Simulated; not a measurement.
# P2ONi2, PBE: a self-consistent calculation at fixed positions

Program: an electronic-structure code (development build), plane waves with its own PAW datasets. The cell is a known structure type with other elements put in, then strained and with its atoms displaced. It was generated, and needn't be a real material.

## Input

Lengths are in Å, energies in eV and positions fractional. Keys for the starting density, mixing and convergence are left out.

```yaml
crystal:
  lattice:
    - [0.012547, 3.723837, 0.042305]
    - [3.624101, 0.012547, -0.094226]
    - [1.931574, 1.817345, -4.27238]
  atoms:
    - { symbol: P, position: [0.386176, 0.375531, 0.264775] }
    - { symbol: P, position: [0.580345, 0.590219, 0.795893] }
    - { symbol: O, position: [0.001033, 0.981303, 0.048902] }
    - { symbol: Ni, position: [0.752128, 0.245127, 0.471162] }
    - { symbol: Ni, position: [0.218929, 0.798935, 0.507342] }
kpoints:
  mp_grid: { grid: [5, 6, 4], shift: [0.0, 0.0, 0.5] }
magnetization:
  spin_polarized: false
scf:
  occupations: { method: cold, width: 0.2173 }
  lower_state_search: "off"
hamiltonian:
  pseudopotentials: { kind: paw }
  xc: pbe
basis:
  ecutwfc: 420
```

## Result

- Free energy: -13754.1911 eV per cell, -2750.8382 eV per atom (its zero depends on the PAW datasets)
- Energy extrapolated to zero smearing: -13754.1912 eV per cell
- Valence electrons: 52
- k-points at the start of the run: 60
- Spin: not polarised

Electrons near each atom are the smooth valence density's integral over a sphere (radii in Å: P 1.39, O 0.95, Ni 1.38). The spheres may overlap, only waves up to 11 Å⁻¹ are summed, and the values aren't ionic charges.

| Atom | Electrons |
|---|---|
| P 1 | 6.19 |
| P 2 | 5.13 |
| O 3 | 5.35 |
| Ni 4 | 18.51 |
| Ni 5 | 18.52 |

Long-wave Fourier components of the smooth valence density, as its integral over the cell times exp(-iG·r), in electrons:

| h k l | d, Å | Re | Im |
|---|---|---|---|
| 0 0 1 | 4.241 | -25.1 | -3.74 |
| 1 0 0 | 3.439 | 4.09 | -0.15 |
| 0 1 1 | 3.395 | -6.42 | -0.05 |
| 1 0 1 | 3.380 | 2.00 | -1.13 |
| 0 1 0 | 3.268 | 6.23 | -0.49 |
| 1 1 1 | 2.606 | -18.5 | -1.20 |
| 1 -1 0 | 2.585 | -17.2 | -6.05 |
| 0 1 2 | 2.288 | 13.0 | -1.93 |
| 1 0 -1 | 2.278 | -0.88 | 1.07 |
| 1 -1 -1 | 2.263 | 24.7 | 4.16 |
| 1 1 2 | 2.242 | 24.7 | 0.25 |
| 1 0 2 | 2.227 | 0.97 | -2.85 |
| 1 1 0 | 2.199 | 26.1 | -0.63 |
| 0 1 -1 | 2.173 | 2.43 | 1.82 |

This state isn't known to be the ground state.
